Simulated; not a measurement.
# Hg3Ge2S8K2Pd4As4Se4, r2SCAN: a self-consistent calculation at fixed positions

Program: an electronic-structure code (development build), plane waves with its own PAW datasets. The cell is a stack of two films. It was generated, and needn't be a real material.

## Input

Lengths are in Å, energies in eV and positions fractional. Keys for the starting density, mixing and convergence are left out.

```yaml
crystal:
  lattice:
    - [6.389268, -0.170395, 0.027371]
    - [0.276879, 6.376392, 0.137568]
    - [0.071787, 0.357513, 16.80478]
  atoms:
    - { symbol: Hg, position: [0.372614, 0.210313, 0.529254] }
    - { symbol: Hg, position: [0.883902, 0.66804, 0.530357] }
    - { symbol: Hg, position: [0.20423, 0.310439, 0.233789] }
    - { symbol: Ge, position: [0.841327, 0.248692, 0.397475] }
    - { symbol: Ge, position: [0.221972, 0.666332, 0.06225] }
    - { symbol: S, position: [0.975651, 0.135598, 0.509704] }
    - { symbol: S, position: [0.482826, 0.607578, 0.551139] }
    - { symbol: S, position: [0.955869, 0.096485, 0.272733] }
    - { symbol: S, position: [0.407219, 0.55118, 0.179087] }
    - { symbol: S, position: [0.465413, 0.212505, 0.378751] }
    - { symbol: S, position: [0.275203, 0.992237, 0.05865] }
    - { symbol: S, position: [0.901898, 0.575234, 0.379655] }
    - { symbol: S, position: [0.905215, 0.61685, 0.072326] }
    - { symbol: K, position: [0.347942, 0.746051, 0.36628] }
    - { symbol: K, position: [0.759554, 0.133864, 0.084645] }
    - { symbol: Pd, position: [0.108327, 0.703093, 0.715692] }
    - { symbol: Pd, position: [0.529393, 0.734563, 0.899424] }
    - { symbol: Pd, position: [0.097683, 0.200089, 0.912418] }
    - { symbol: Pd, position: [0.572271, 0.235754, 0.723574] }
    - { symbol: As, position: [0.46297, 0.36405, 0.943793] }
    - { symbol: As, position: [0.991734, 0.116935, 0.678533] }
    - { symbol: As, position: [0.689208, 0.608415, 0.764832] }
    - { symbol: As, position: [0.204869, 0.847379, 0.862969] }
    - { symbol: Se, position: [0.708615, 0.13889, 0.866084] }
    - { symbol: Se, position: [0.185286, 0.34493, 0.772765] }
    - { symbol: Se, position: [0.474832, 0.867803, 0.674836] }
    - { symbol: Se, position: [0.96282, 0.616093, 0.939424] }
kpoints:
  mp_grid: { grid: [3, 3, 1], shift: [0.5, 0.0, 0.5] }
magnetization:
  spin_polarized: false
scf:
  occupations: { method: fermi_dirac }
  lower_state_search: "off"
hamiltonian:
  pseudopotentials: { kind: paw }
  xc: r2scan
basis:
  ecutwfc: 500
```

## Result

- Free energy: -129738.2303 eV per cell, -4805.1196 eV per atom (its zero depends on the PAW datasets)
- Energy extrapolated to zero smearing: -129738.0451 eV per cell
- Valence electrons: 350
- k-points at the start of the run: 5
- Spin: not polarised

Electrons near each atom are the smooth valence density's integral over a sphere (radii in Å: Hg 1.40, Ge 1.40, S 1.32, K 1.40, Pd 1.40, As 1.40, Se 1.40). The spheres may overlap, only waves up to 11 Å⁻¹ are summed, and the values aren't ionic charges.

| Atom | Electrons |
|---|---|
| Hg 1 | 18.47 |
| Hg 2 | 18.44 |
| Hg 3 | 18.92 |
| Ge 4 | 13.19 |
| Ge 5 | 13.44 |
| S 6 | 5.33 |
| S 7 | 5.10 |
| S 8 | 5.45 |
| S 9 | 5.45 |
| S 10 | 5.23 |
| S 11 | 5.36 |
| S 12 | 5.38 |
| S 13 | 5.52 |
| K 14 | 7.82 |
| K 15 | 7.81 |
| Pd 16 | 17.15 |
| Pd 17 | 17.35 |
| Pd 18 | 17.23 |
| Pd 19 | 17.15 |
| As 20 | 13.91 |
| As 21 | 13.71 |
| As 22 | 13.78 |
| As 23 | 14.10 |
| Se 24 | 14.97 |
| Se 25 | 15.02 |
| Se 26 | 14.87 |
| Se 27 | 15.09 |

Long-wave Fourier components of the smooth valence density, as its integral over the cell times exp(-iG·r), in electrons:

| h k l | d, Å | Re | Im |
|---|---|---|---|
| 0 0 1 | 16.793 | 20.6 | 87.7 |
| 0 0 2 | 8.396 | -5.27 | 33.9 |
| 1 0 0 | 6.391 | 10.2 | -30.5 |
| 0 1 0 | 6.377 | -16.8 | -21.2 |
| 0 1 1 | 6.048 | -28.0 | 23.7 |
| 1 0 1 | 5.987 | -8.62 | -31.8 |
| 1 0 -1 | 5.958 | 8.99 | -5.04 |
| 0 1 -1 | 5.879 | 7.35 | 3.27 |
| 0 0 3 | 5.598 | -2.58 | 7.55 |
| 0 1 2 | 5.187 | 9.71 | 11.6 |
| 1 0 2 | 5.103 | -9.01 | 14.4 |
| 1 0 -2 | 5.067 | 16.0 | 11.9 |
| 0 1 -2 | 4.977 | -19.3 | 22.4 |
| 1 1 0 | 4.552 | -7.17 | 5.30 |

This state isn't known to be the ground state.
